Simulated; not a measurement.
# ScI, PBE: a self-consistent calculation at fixed positions

Program: an electronic-structure code (development build), plane waves with its own PAW datasets. The cell is a known structure type with other elements put in, then strained and with its atoms displaced. It was generated, and needn't be a real material.

## Input

Lengths are in Å, energies in eV and positions fractional. Keys for the starting density, mixing and convergence are left out.

```yaml
crystal:
  lattice:
    - [4.129482, 0.00319, -0.023439]
    - [0.00319, 4.045783, -0.022568]
    - [-0.023439, -0.022568, 4.077927]
  atoms:
    - { symbol: Sc, position: [0.496223, 0.485752, 0.48686] }
    - { symbol: I, position: [0.015953, 0.995554, 0.994174] }
kpoints:
  mp_grid: { grid: [4, 5, 5], shift: [0.5, 0.0, 0.0] }
magnetization:
  spin_polarized: false
scf:
  occupations: { method: fermi_dirac }
  lower_state_search: "off"
hamiltonian:
  pseudopotentials: { kind: paw }
  xc: pbe
basis:
  ecutwfc: 420
```

## Result

- Free energy: -9648.9511 eV per cell, -4824.4755 eV per atom (its zero depends on the PAW datasets)
- Energy extrapolated to zero smearing: -9648.9073 eV per cell
- Valence electrons: 28
- k-points at the start of the run: 50
- Spin: not polarised

Electrons near each atom are the smooth valence density's integral over a sphere (radii in Å: Sc 1.40, I 1.40). The spheres may overlap, only waves up to 11 Å⁻¹ are summed, and the values aren't ionic charges.

| Atom | Electrons |
|---|---|
| Sc 1 | 9.26 |
| I 2 | 15.02 |

Long-wave Fourier components of the smooth valence density, as its integral over the cell times exp(-iG·r), in electrons:

| h k l | d, Å | Re | Im |
|---|---|---|---|
| 1 0 0 | 4.129 | 4.72 | -1.46 |
| 0 0 1 | 4.077 | 4.79 | -0.19 |
| 0 1 0 | 4.046 | 4.78 | -0.35 |
| 1 0 -1 | 2.918 | 15.9 | -1.70 |
| 1 1 0 | 2.892 | 15.8 | -0.01 |
| 0 1 -1 | 2.888 | 15.8 | -0.04 |
| 1 -1 0 | 2.888 | 15.7 | -1.64 |
| 1 0 1 | 2.885 | 15.8 | 0.03 |
| 0 1 1 | 2.856 | 15.5 | 1.66 |
| 1 1 -1 | 2.377 | 2.87 | -1.02 |
| 1 -1 -1 | 2.357 | 2.83 | -0.55 |
| 1 -1 1 | 2.357 | 2.86 | -0.80 |
| 1 1 1 | 2.341 | 2.95 | -1.24 |
| 2 0 0 | 2.065 | 11.0 | -1.12 |

This state isn't known to be the ground state.
